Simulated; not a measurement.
# BeAu4Ge2, r2SCAN: a self-consistent calculation at fixed positions

Program: an electronic-structure code (development build), plane waves with its own PAW datasets. The cell is a known structure type with other elements put in, at an estimated volume. It was generated, and needn't be a real material.

## Input

Lengths are in Å, energies in eV and positions fractional. Keys for the starting density, mixing and convergence are left out.

```yaml
crystal:
  lattice:
    - [2.389083, 4.138013, 0.0]
    - [-2.389083, 4.138013, 0.0]
    - [0.0, -2.758673, 7.233656]
  atoms:
    - { symbol: Be, position: [0.0, 0.0, 0.0] }
    - { symbol: Au, position: [0.37615, 0.37615, 0.12845] }
    - { symbol: Au, position: [0.62385, 0.62385, 0.87155] }
    - { symbol: Ge, position: [0.07985, 0.07985, 0.23955] }
    - { symbol: Ge, position: [0.92015, 0.92015, 0.76045] }
    - { symbol: Au, position: [0.20833, 0.20833, 0.62499] }
    - { symbol: Au, position: [0.79167, 0.79167, 0.37501] }
kpoints:
  mp_grid: { grid: [5, 5, 3], shift: [0.5, 0.5, 0.0] }
magnetization:
  spin_polarized: false
scf:
  occupations: { method: fermi_dirac, width: 0.0475 }
  lower_state_search: "off"
hamiltonian:
  pseudopotentials: { kind: paw }
  xc: r2scan
basis:
  ecutwfc: 500
```

## Result

- Free energy: -61346.9775 eV per cell, -8763.8539 eV per atom (its zero depends on the PAW datasets)
- Energy extrapolated to zero smearing: -61346.9696 eV per cell
- Valence electrons: 106
- k-points at the start of the run: 24
- Spin: not polarised

Electrons near each atom are the smooth valence density's integral over a sphere (radii in Å: Be 1.31, Au 1.40, Ge 1.40). The spheres may overlap, only waves up to 11 Å⁻¹ are summed, and the values aren't ionic charges.

| Atom | Electrons |
|---|---|
| Be 1 | 3.34 |
| Au 2 | 17.65 |
| Au 3 | 17.65 |
| Ge 4 | 13.07 |
| Ge 5 | 13.07 |
| Au 6 | 17.64 |
| Au 7 | 17.64 |

Long-wave Fourier components of the smooth valence density, as its integral over the cell times exp(-iG·r), in electrons:

| h k l | d, Å | Re | Im |
|---|---|---|---|
| 0 0 1 | 7.234 | 2.74 | 0.00 |
| 0 1 0 | 4.065 | 7.49 | 0.00 |
| 1 0 0 | 4.065 | 7.49 | 0.00 |
| 1 1 -1 | 4.065 | 7.48 | 0.00 |
| 1 1 0 | 3.866 | -11.1 | 0.00 |
| 0 1 -1 | 3.866 | -11.1 | 0.00 |
| 1 0 -1 | 3.866 | -11.1 | 0.00 |
| 0 0 2 | 3.617 | -21.2 | 0.00 |
| 1 1 -2 | 3.290 | -20.3 | 0.00 |
| 0 1 1 | 3.290 | -20.3 | 0.00 |
| 1 0 1 | 3.290 | -20.3 | 0.00 |
| 0 1 -2 | 2.995 | 24.9 | 0.00 |
| 1 0 -2 | 2.995 | 24.9 | 0.00 |
| 1 1 1 | 2.995 | 24.9 | 0.00 |

This state isn't known to be the ground state.
